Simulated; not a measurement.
# Ga4Na, r2SCAN: a self-consistent calculation at fixed positions

Program: an electronic-structure code (development build), plane waves with its own PAW datasets. The cell matches entry 2106081 of the Crystallography Open Database, at 1.022 times its volume per atom.

## Input

Lengths are in Å, energies in eV and positions fractional. Keys for the starting density, mixing and convergence are left out.

```yaml
crystal:
  lattice:
    - [0.0, 4.253161, 0.0]
    - [4.253161, 0.0, 0.0]
    - [2.126581, 2.126581, -5.63496]
  atoms:
    - { symbol: Ga, position: [0.381, 0.381, 0.238] }
    - { symbol: Ga, position: [0.619, 0.619, 0.762] }
    - { symbol: Na, position: [0.0, 0.0, 0.0] }
    - { symbol: Ga, position: [0.75, 0.25, 0.5] }
    - { symbol: Ga, position: [0.25, 0.75, 0.5] }
kpoints:
  mp_grid: { grid: [5, 5, 3], shift: [0.0, 0.0, 0.0] }
magnetization:
  spin_polarized: false
scf:
  occupations: { method: methfessel_paxton, width: 0.0112 }
  lower_state_search: "off"
hamiltonian:
  pseudopotentials: { kind: paw }
  xc: r2scan
basis:
  ecutwfc: 500
```

## Result

- Free energy: -16650.5031 eV per cell, -3330.1006 eV per atom (its zero depends on the PAW datasets)
- Energy extrapolated to zero smearing: -16650.5030 eV per cell
- Valence electrons: 61
- k-points at the start of the run: 24
- Spin: not polarised

Electrons near each atom are the smooth valence density's integral over a sphere (radii in Å: Ga 1.40, Na 1.40). The spheres may overlap, only waves up to 11 Å⁻¹ are summed, and the values aren't ionic charges.

| Atom | Electrons |
|---|---|
| Ga 1 | 12.12 |
| Ga 2 | 12.12 |
| Na 3 | 8.17 |
| Ga 4 | 12.09 |
| Ga 5 | 12.09 |

Long-wave Fourier components of the smooth valence density, as its integral over the cell times exp(-iG·r), in electrons:

| h k l | d, Å | Re | Im |
|---|---|---|---|
| 0 0 1 | 5.635 | -13.3 | 0.00 |
| 0 1 0 | 3.979 | -7.94 | 0.00 |
| 0 1 1 | 3.979 | -7.94 | 0.00 |
| 1 0 0 | 3.979 | -7.94 | 0.00 |
| 1 0 1 | 3.979 | -7.94 | 0.00 |
| 1 1 1 | 3.007 | 6.58 | 0.00 |
| 1 -1 0 | 3.007 | 6.57 | 0.00 |
| 0 0 2 | 2.817 | 6.62 | 0.00 |
| 0 1 -1 | 2.816 | 17.4 | 0.00 |
| 1 0 2 | 2.816 | 17.4 | 0.00 |
| 1 0 -1 | 2.816 | 17.4 | 0.00 |
| 0 1 2 | 2.816 | 17.4 | 0.00 |
| 1 1 0 | 2.653 | 24.4 | 0.00 |
| 1 1 2 | 2.653 | 24.4 | 0.00 |

This state isn't known to be the ground state.
